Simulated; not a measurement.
# Bi2O9SrTa2, r2SCAN: a self-consistent calculation at fixed positions

Program: an electronic-structure code (development build), plane waves with its own PAW datasets. The cell matches entry 1531920 of the Crystallography Open Database, at 1.000 times its volume per atom.

## Input

Lengths are in Å, energies in eV and positions fractional. Keys for the starting density, mixing and convergence are left out.

```yaml
crystal:
  lattice:
    - [-1.9635, 1.9635, 12.571]
    - [1.9635, -1.9635, 12.571]
    - [1.9635, 1.9635, -12.571]
  atoms:
    - { symbol: Bi, position: [0.2007, 0.2007, 0.0] }
    - { symbol: Bi, position: [0.7993, 0.7993, 0.0] }
    - { symbol: O, position: [0.5, 0.5, 0.0] }
    - { symbol: O, position: [0.3479, 0.3479, 0.0] }
    - { symbol: O, position: [0.6521, 0.6521, 0.0] }
    - { symbol: Sr, position: [0.0, 0.0, 0.0] }
    - { symbol: O, position: [0.75, 0.25, 0.5] }
    - { symbol: O, position: [0.25, 0.75, 0.5] }
    - { symbol: O, position: [0.5756, 0.0756, 0.5] }
    - { symbol: O, position: [0.0756, 0.5756, 0.5] }
    - { symbol: O, position: [0.4244, 0.9244, 0.5] }
    - { symbol: O, position: [0.9244, 0.4244, 0.5] }
    - { symbol: Ta, position: [0.414, 0.414, 0.0] }
    - { symbol: Ta, position: [0.586, 0.586, 0.0] }
kpoints:
  mp_grid: { grid: [5, 5, 6], shift: [0.5, 0.5, 0.0] }
magnetization:
  spin_polarized: false
scf:
  occupations: { method: fermi_dirac, width: 0.0326 }
  lower_state_search: "off"
hamiltonian:
  pseudopotentials: { kind: paw }
  xc: r2scan
total_charge: -2
basis:
  ecutwfc: 500
```

## Result

- Free energy: -53368.8490 eV per cell, -3812.0606 eV per atom (its zero depends on the PAW datasets)
- Energy extrapolated to zero smearing: -53368.8414 eV per cell
- Valence electrons: 122
- k-points at the start of the run: 48
- Spin: not polarised

Electrons near each atom are the smooth valence density's integral over a sphere (radii in Å: Bi 1.40, O 0.95, Sr 1.40, Ta 1.40). The spheres may overlap, only waves up to 11 Å⁻¹ are summed, and the values aren't ionic charges.

| Atom | Electrons |
|---|---|
| Bi 1 | 12.79 |
| Bi 2 | 12.79 |
| O 3 | 5.81 |
| O 4 | 5.97 |
| O 5 | 5.97 |
| Sr 6 | 8.10 |
| O 7 | 5.69 |
| O 8 | 5.69 |
| O 9 | 5.88 |
| O 10 | 5.88 |
| O 11 | 5.88 |
| O 12 | 5.88 |
| Ta 13 | 12.77 |
| Ta 14 | 12.77 |

Long-wave Fourier components of the smooth valence density, as its integral over the cell times exp(-iG·r), in electrons:

| h k l | d, Å | Re | Im |
|---|---|---|---|
| 1 1 -1 | 12.571 | 1.71 | 0.00 |
| 2 2 -2 | 6.285 | 5.08 | 0.00 |
| 3 3 -3 | 4.190 | -21.4 | 0.00 |
| 1 0 -1 | 3.880 | -13.3 | 0.00 |
| 0 1 0 | 3.880 | -13.3 | 0.00 |
| 0 1 -1 | 3.880 | -13.3 | 0.00 |
| 1 0 0 | 3.880 | -13.3 | 0.00 |
| 2 1 -2 | 3.556 | -3.92 | 0.00 |
| 1 2 -2 | 3.556 | -3.92 | 0.00 |
| 1 2 -1 | 3.556 | -3.92 | 0.00 |
| 2 1 -1 | 3.556 | -3.92 | 0.00 |
| 4 4 -4 | 3.143 | -12.1 | 0.00 |
| 2 3 -3 | 3.095 | 27.8 | 0.00 |
| 3 2 -3 | 3.095 | 27.8 | 0.00 |

This state isn't known to be the ground state.
